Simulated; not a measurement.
# Cr8Ti4, BLYP: a self-consistent calculation at fixed positions

Program: an electronic-structure code (development build), plane waves with its own PAW datasets. The cell is strained, with displaced atoms. It was generated, and needn't be a real material.

## Input

Lengths are in Å, energies in eV and positions fractional. Keys for the starting density, mixing and convergence are left out.

```yaml
crystal:
  lattice:
    - [4.962167, -0.055145, 0.111742]
    - [-2.52884, 4.149128, -0.092918]
    - [0.181366, -0.069432, 8.374495]
  atoms:
    - { symbol: Cr, position: [0.835745, 0.706228, 0.238847] }
    - { symbol: Cr, position: [0.184242, 0.844066, 0.756684] }
    - { symbol: Cr, position: [0.299094, 0.145577, 0.222513] }
    - { symbol: Cr, position: [0.196137, 0.319085, 0.77212] }
    - { symbol: Cr, position: [0.80538, 0.165878, 0.269127] }
    - { symbol: Cr, position: [0.700911, 0.880935, 0.735092] }
    - { symbol: Cr, position: [0.029396, 0.01394, 0.003165] }
    - { symbol: Cr, position: [0.017185, 0.000256, 0.490156] }
    - { symbol: Ti, position: [0.382103, 0.669004, 0.045186] }
    - { symbol: Ti, position: [0.674553, 0.357839, 0.585523] }
    - { symbol: Ti, position: [0.359735, 0.67105, 0.426479] }
    - { symbol: Ti, position: [0.75668, 0.376011, 0.916875] }
kpoints:
  mp_grid: { grid: [4, 5, 2], shift: [0.0, 0.5, 0.5] }
magnetization:
  spin_polarized: false
scf:
  occupations: { method: fermi_dirac }
  lower_state_search: "off"
hamiltonian:
  pseudopotentials: { kind: paw }
  xc: blyp
basis:
  ecutwfc: 420
```

## Result

- Free energy: -37098.9846 eV per cell, -3091.5820 eV per atom (its zero depends on the PAW datasets)
- Energy extrapolated to zero smearing: -37098.7499 eV per cell
- Valence electrons: 160
- k-points at the start of the run: 20
- Spin: not polarised

Electrons near each atom are the smooth valence density's integral over a sphere (radii in Å: Cr 1.40, Ti 1.40). The spheres may overlap, only waves up to 11 Å⁻¹ are summed, and the values aren't ionic charges.

| Atom | Electrons |
|---|---|
| Cr 1 | 14.03 |
| Cr 2 | 13.89 |
| Cr 3 | 14.03 |
| Cr 4 | 14.03 |
| Cr 5 | 13.71 |
| Cr 6 | 13.88 |
| Cr 7 | 14.05 |
| Cr 8 | 13.70 |
| Ti 9 | 10.95 |
| Ti 10 | 10.93 |
| Ti 11 | 10.88 |
| Ti 12 | 11.05 |

Long-wave Fourier components of the smooth valence density, as its integral over the cell times exp(-iG·r), in electrons:

| h k l | d, Å | Re | Im |
|---|---|---|---|
| 0 0 1 | 8.367 | 3.61 | 2.23 |
| 1 -1 0 | 4.290 | 20.5 | 0.27 |
| 1 0 0 | 4.207 | 17.1 | 0.08 |
| 0 0 2 | 4.184 | -21.4 | 2.43 |
| 0 1 0 | 4.120 | 20.8 | 0.45 |
| 1 -1 1 | 3.892 | -2.21 | -4.73 |
| 1 0 1 | 3.803 | 8.75 | -4.55 |
| 1 -1 -1 | 3.748 | 4.98 | 3.34 |
| 0 1 -1 | 3.721 | 0.03 | 2.02 |
| 1 0 -1 | 3.716 | -3.19 | -4.89 |
| 0 1 1 | 3.672 | -3.80 | -4.52 |
| 1 -1 2 | 3.067 | -7.58 | -3.30 |
| 1 0 2 | 3.010 | 2.76 | 2.64 |
| 0 1 -2 | 2.960 | -8.10 | 6.11 |

This state isn't known to be the ground state.
